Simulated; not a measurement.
# Pt4Zn2Cd2Rh2P2S2, BLYP: a self-consistent calculation at fixed positions

Program: an electronic-structure code (development build), plane waves with its own PAW datasets. The cell is a stack of two films. It was generated, and needn't be a real material.

## Input

Lengths are in Å, energies in eV and positions fractional. Keys for the starting density, mixing and convergence are left out.

```yaml
crystal:
  lattice:
    - [3.185319, -0.001608, 0.000193]
    - [0.853039, 6.827938, 0.012639]
    - [0.000631, 0.01909, 10.357084]
  atoms:
    - { symbol: Pt, position: [0.300265, 0.782686, 0.075273] }
    - { symbol: Pt, position: [0.255371, 0.802286, 0.353939] }
    - { symbol: Pt, position: [0.277002, 0.335896, 0.073192] }
    - { symbol: Pt, position: [0.235784, 0.338953, 0.333227] }
    - { symbol: Zn, position: [0.720269, 0.572208, 0.216953] }
    - { symbol: Zn, position: [0.769999, 0.550702, 0.486131] }
    - { symbol: Cd, position: [0.711887, 0.074804, 0.208855] }
    - { symbol: Cd, position: [0.717903, 0.069236, 0.503624] }
    - { symbol: Rh, position: [0.571246, 0.535648, 0.844947], spin: 1.0 }
    - { symbol: Rh, position: [0.821153, 0.095372, 0.715875], spin: 1.0 }
    - { symbol: P, position: [0.125988, 0.39923, 0.682981] }
    - { symbol: P, position: [0.275639, 0.246518, 0.889202] }
    - { symbol: S, position: [0.423148, 0.834824, 0.678317] }
    - { symbol: S, position: [0.929954, 0.817456, 0.908423] }
kpoints:
  mp_grid: { grid: [6, 3, 2], shift: [0.0, 0.0, 0.0] }
magnetization:
  spin_polarized: true
scf:
  occupations: { method: fermi_dirac }
hamiltonian:
  pseudopotentials: { kind: paw }
  xc: blyp
basis:
  ecutwfc: 420
```

## Result

- Free energy: -89557.8487 eV per cell, -6396.9892 eV per atom (its zero depends on the PAW datasets)
- Energy extrapolated to zero smearing: -89557.7376 eV per cell
- Valence electrons: 192
- k-points at the start of the run: 20
- Spin: collinear, with every site's spin moment under 0.01 μB

Electrons near each atom are the smooth valence density's integral over a sphere (radii in Å: Pt 1.40, Zn 1.40, Cd 1.40, Rh 1.40, P 1.39, S 1.32). The spheres may overlap, only waves up to 11 Å⁻¹ are summed, and the values aren't ionic charges.

| Atom | Electrons |
|---|---|
| Pt 1 | 17.28 |
| Pt 2 | 17.00 |
| Pt 3 | 17.40 |
| Pt 4 | 17.15 |
| Zn 5 | 11.79 |
| Zn 6 | 11.31 |
| Cd 7 | 18.99 |
| Cd 8 | 19.11 |
| Rh 9 | 16.38 |
| Rh 10 | 16.64 |
| P 11 | 4.67 |
| P 12 | 5.45 |
| S 13 | 5.36 |
| S 14 | 5.67 |

Long-wave Fourier components of the smooth valence density, as its integral over the cell times exp(-iG·r), in electrons:

| h k l | d, Å | Re | Im |
|---|---|---|---|
| 0 0 1 | 10.357 | -2.20 | -29.9 |
| 0 1 0 | 6.828 | 3.30 | -6.90 |
| 0 1 1 | 5.710 | -13.5 | 6.94 |
| 0 1 -1 | 5.691 | -18.3 | 4.51 |
| 0 0 2 | 5.178 | -11.7 | 0.48 |
| 0 1 2 | 4.133 | -11.8 | -11.8 |
| 0 1 -2 | 4.119 | 5.16 | 26.6 |
| 0 0 3 | 3.452 | -11.8 | -15.4 |
| 0 2 0 | 3.414 | 8.85 | -10.5 |
| 0 2 1 | 3.246 | -4.46 | 29.5 |
| 0 2 -1 | 3.239 | -29.6 | -0.04 |
| 1 0 0 | 3.161 | -15.6 | 10.9 |
| 0 1 3 | 3.086 | 5.41 | 0.29 |
| 0 1 -3 | 3.076 | 1.83 | 1.88 |

This state isn't known to be the ground state.
